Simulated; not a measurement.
# SnSe4Cu2Zn, PBE: a self-consistent calculation at fixed positions

Program: an electronic-structure code (development build), plane waves with its own PAW datasets. The cell is disordered. It was generated, and needn't be a real material.

## Input

Lengths are in Å, energies in eV and positions fractional. Keys for the starting density, mixing and convergence are left out.

```yaml
crystal:
  lattice:
    - [5.819156, 0.14555, -0.605095]
    - [-0.284917, 4.90887, -0.187892]
    - [0.551603, -1.396579, 6.935053]
  atoms:
    - { symbol: Sn, position: [0.702983, 0.037372, 0.028293] }
    - { symbol: Se, position: [0.394588, 0.995924, 0.431749] }
    - { symbol: Se, position: [0.722436, 0.453125, 0.781525] }
    - { symbol: Se, position: [0.200236, 0.927048, 0.029109] }
    - { symbol: Se, position: [0.636373, 0.483397, 0.387532] }
    - { symbol: Cu, position: [0.896107, 0.010362, 0.463416] }
    - { symbol: Cu, position: [0.135991, 0.461811, 0.316674] }
    - { symbol: Zn, position: [0.205714, 0.329422, 0.781379] }
kpoints:
  mp_grid: { grid: [3, 4, 3], shift: [0.0, 0.5, 0.5] }
magnetization:
  spin_polarized: false
scf:
  occupations: { method: fermi_dirac }
  lower_state_search: "off"
hamiltonian:
  pseudopotentials: { kind: paw }
  xc: pbe
basis:
  ecutwfc: 420
```

## Result

- Free energy: -44467.7074 eV per cell, -5558.4634 eV per atom (its zero depends on the PAW datasets)
- Energy extrapolated to zero smearing: -44467.6303 eV per cell
- Valence electrons: 128
- k-points at the start of the run: 18
- Spin: not polarised

Electrons near each atom are the smooth valence density's integral over a sphere (radii in Å: Sn 1.40, Se 1.40, Cu 1.40, Zn 1.40). The spheres may overlap, only waves up to 11 Å⁻¹ are summed, and the values aren't ionic charges.

| Atom | Electrons |
|---|---|
| Sn 1 | 12.00 |
| Se 2 | 14.71 |
| Se 3 | 14.79 |
| Se 4 | 14.79 |
| Se 5 | 14.75 |
| Cu 6 | 18.04 |
| Cu 7 | 18.00 |
| Zn 8 | 10.80 |

Long-wave Fourier components of the smooth valence density, as its integral over the cell times exp(-iG·r), in electrons:

| h k l | d, Å | Re | Im |
|---|---|---|---|
| 0 0 1 | 6.887 | -17.6 | -15.7 |
| 1 0 0 | 5.846 | 6.34 | 0.86 |
| 0 1 0 | 4.776 | 5.42 | -15.5 |
| 1 0 -1 | 4.540 | 9.75 | -3.87 |
| 0 1 -1 | 4.455 | -1.61 | 11.3 |
| 1 0 1 | 4.378 | -10.2 | -9.50 |
| 1 -1 0 | 3.767 | 0.34 | -2.62 |
| 1 1 0 | 3.634 | 4.10 | -6.42 |
| 1 -1 1 | 3.562 | 0.06 | 2.81 |
| 0 1 1 | 3.547 | 13.0 | -1.98 |
| 1 1 -1 | 3.526 | -8.96 | -2.06 |
| 0 0 2 | 3.443 | 13.3 | 39.3 |
| 0 1 -2 | 3.177 | 50.2 | 33.3 |
| 1 -1 -1 | 3.097 | -19.3 | -15.5 |

This state isn't known to be the ground state.
